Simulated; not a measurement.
# W2Ba2Zn2, a composed functional: a self-consistent calculation at fixed positions

Program: an electronic-structure code (development build), plane waves with its own PAW datasets. The cell is a known structure type with other elements put in, then strained and with its atoms displaced. It was generated, and needn't be a real material.

## Input

Lengths are in Å, energies in eV and positions fractional. Keys for the starting density, mixing and convergence are left out.

```yaml
crystal:
  lattice:
    - [4.4658, 0.009986, -0.001081]
    - [-2.224252, 3.955742, 0.04685]
    - [-0.002342, 0.115837, 9.616712]
  atoms:
    - { symbol: W, position: [0.309538, 0.696182, 0.237053] }
    - { symbol: W, position: [0.687555, 0.334365, 0.726051] }
    - { symbol: Ba, position: [0.999445, 0.036491, 0.99554] }
    - { symbol: Ba, position: [0.943688, 0.013257, 0.492077] }
    - { symbol: Zn, position: [0.290158, 0.669577, 0.759274] }
    - { symbol: Zn, position: [0.650326, 0.355341, 0.233304] }
kpoints:
  mp_grid: { grid: [5, 5, 2], shift: [0.5, 0.5, 0.0] }
magnetization:
  spin_polarized: false
scf:
  occupations: { method: fermi_dirac }
  lower_state_search: "off"
hamiltonian:
  pseudopotentials: { kind: paw }
  xc:
    exchange: { pbe: { weight: 1.0, kappa: 0.479, mu: 0.1522 } }
    correlation: lda
basis:
  ecutwfc: 420
```

## Result

- Free energy: -39237.3278 eV per cell, -6539.5546 eV per atom (its zero depends on the PAW datasets)
- Energy extrapolated to zero smearing: -39237.1520 eV per cell
- Valence electrons: 72
- k-points at the start of the run: 26
- Spin: not polarised

Electrons near each atom are the smooth valence density's integral over a sphere (radii in Å: W 1.40, Ba 1.40, Zn 1.40). The spheres may overlap, only waves up to 11 Å⁻¹ are summed, and the values aren't ionic charges.

| Atom | Electrons |
|---|---|
| W 1 | 12.24 |
| W 2 | 12.26 |
| Ba 3 | 7.40 |
| Ba 4 | 7.43 |
| Zn 5 | 11.50 |
| Zn 6 | 11.46 |

Long-wave Fourier components of the smooth valence density, as its integral over the cell times exp(-iG·r), in electrons:

| h k l | d, Å | Re | Im |
|---|---|---|---|
| 0 0 1 | 9.615 | 0.99 | -0.25 |
| 0 0 2 | 4.807 | -28.6 | -4.86 |
| 0 1 0 | 3.960 | -8.34 | -0.01 |
| 1 0 0 | 3.897 | -5.09 | 0.22 |
| 1 -1 0 | 3.883 | -12.9 | -0.63 |
| 0 1 1 | 3.692 | 0.06 | 0.44 |
| 0 1 -1 | 3.631 | -0.97 | 1.29 |
| 1 0 1 | 3.626 | 0.09 | -0.28 |
| 1 -1 -1 | 3.615 | 2.42 | 2.97 |
| 1 0 -1 | 3.598 | -0.49 | -6.13 |
| 1 -1 1 | 3.585 | -2.64 | -2.81 |
| 0 0 3 | 3.205 | -2.75 | -0.03 |
| 0 1 2 | 3.093 | 19.5 | -0.02 |
| 1 0 2 | 3.044 | 22.3 | 5.51 |

This state isn't known to be the ground state.
